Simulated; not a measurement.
# Ag2La2Sb4, PBE: a self-consistent calculation at fixed positions

Program: an electronic-structure code (development build), plane waves with its own PAW datasets. The cell is disordered. It was generated, and needn't be a real material.

## Input

Lengths are in Å, energies in eV and positions fractional. Keys for the starting density, mixing and convergence are left out.

```yaml
crystal:
  lattice:
    - [6.455796, -1.229813, -0.446389]
    - [0.507765, 5.963348, -1.207145]
    - [0.068773, -0.971627, 5.819582]
  atoms:
    - { symbol: Ag, position: [0.220533, 0.059541, 0.09398] }
    - { symbol: Ag, position: [0.496714, 0.563115, 0.181056] }
    - { symbol: La, position: [0.644779, 0.22287, 0.454128] }
    - { symbol: La, position: [0.161253, 0.353318, 0.727029] }
    - { symbol: Sb, position: [0.029107, 0.490137, 0.274129] }
    - { symbol: Sb, position: [0.775958, 0.787399, 0.587279] }
    - { symbol: Sb, position: [0.854906, 0.76075, 0.042292] }
    - { symbol: Sb, position: [0.320144, 0.843944, 0.605012] }
kpoints:
  mp_grid: { grid: [3, 3, 3], shift: [0.5, 0.5, 0.5] }
magnetization:
  spin_polarized: false
scf:
  occupations: { method: fermi_dirac }
  lower_state_search: "off"
hamiltonian:
  pseudopotentials: { kind: paw }
  xc: pbe
basis:
  ecutwfc: 420
```

## Result

- Free energy: -53619.8414 eV per cell, -6702.4802 eV per atom (its zero depends on the PAW datasets)
- Energy extrapolated to zero smearing: -53619.7490 eV per cell
- Valence electrons: 120
- k-points at the start of the run: 14
- Spin: not polarised

Electrons near each atom are the smooth valence density's integral over a sphere (radii in Å: Ag 1.40, La 1.40, Sb 1.40). The spheres may overlap, only waves up to 11 Å⁻¹ are summed, and the values aren't ionic charges.

| Atom | Electrons |
|---|---|
| Ag 1 | 18.05 |
| Ag 2 | 18.08 |
| La 3 | 8.24 |
| La 4 | 8.26 |
| Sb 5 | 13.29 |
| Sb 6 | 13.25 |
| Sb 7 | 13.20 |
| Sb 8 | 13.17 |

Long-wave Fourier components of the smooth valence density, as its integral over the cell times exp(-iG·r), in electrons:

| h k l | d, Å | Re | Im |
|---|---|---|---|
| 1 0 0 | 6.550 | 2.67 | -8.79 |
| 0 1 0 | 5.678 | -5.06 | 20.8 |
| 0 0 1 | 5.507 | 1.90 | -20.3 |
| 0 1 -1 | 4.935 | 4.38 | -18.5 |
| 1 -1 0 | 4.527 | 17.6 | -8.37 |
| 1 0 -1 | 4.345 | 7.51 | -11.4 |
| 1 0 1 | 4.096 | 4.72 | -7.08 |
| 1 1 0 | 4.087 | -14.4 | -11.9 |
| 1 -1 1 | 4.011 | 20.4 | -17.9 |
| 1 1 -1 | 3.875 | 4.27 | -1.14 |
| 0 1 1 | 3.392 | -2.83 | 13.3 |
| 2 0 0 | 3.275 | -10.9 | 3.44 |
| 1 -1 -1 | 3.141 | 26.8 | -4.26 |
| 0 2 -1 | 2.999 | 37.3 | 6.65 |

This state isn't known to be the ground state.
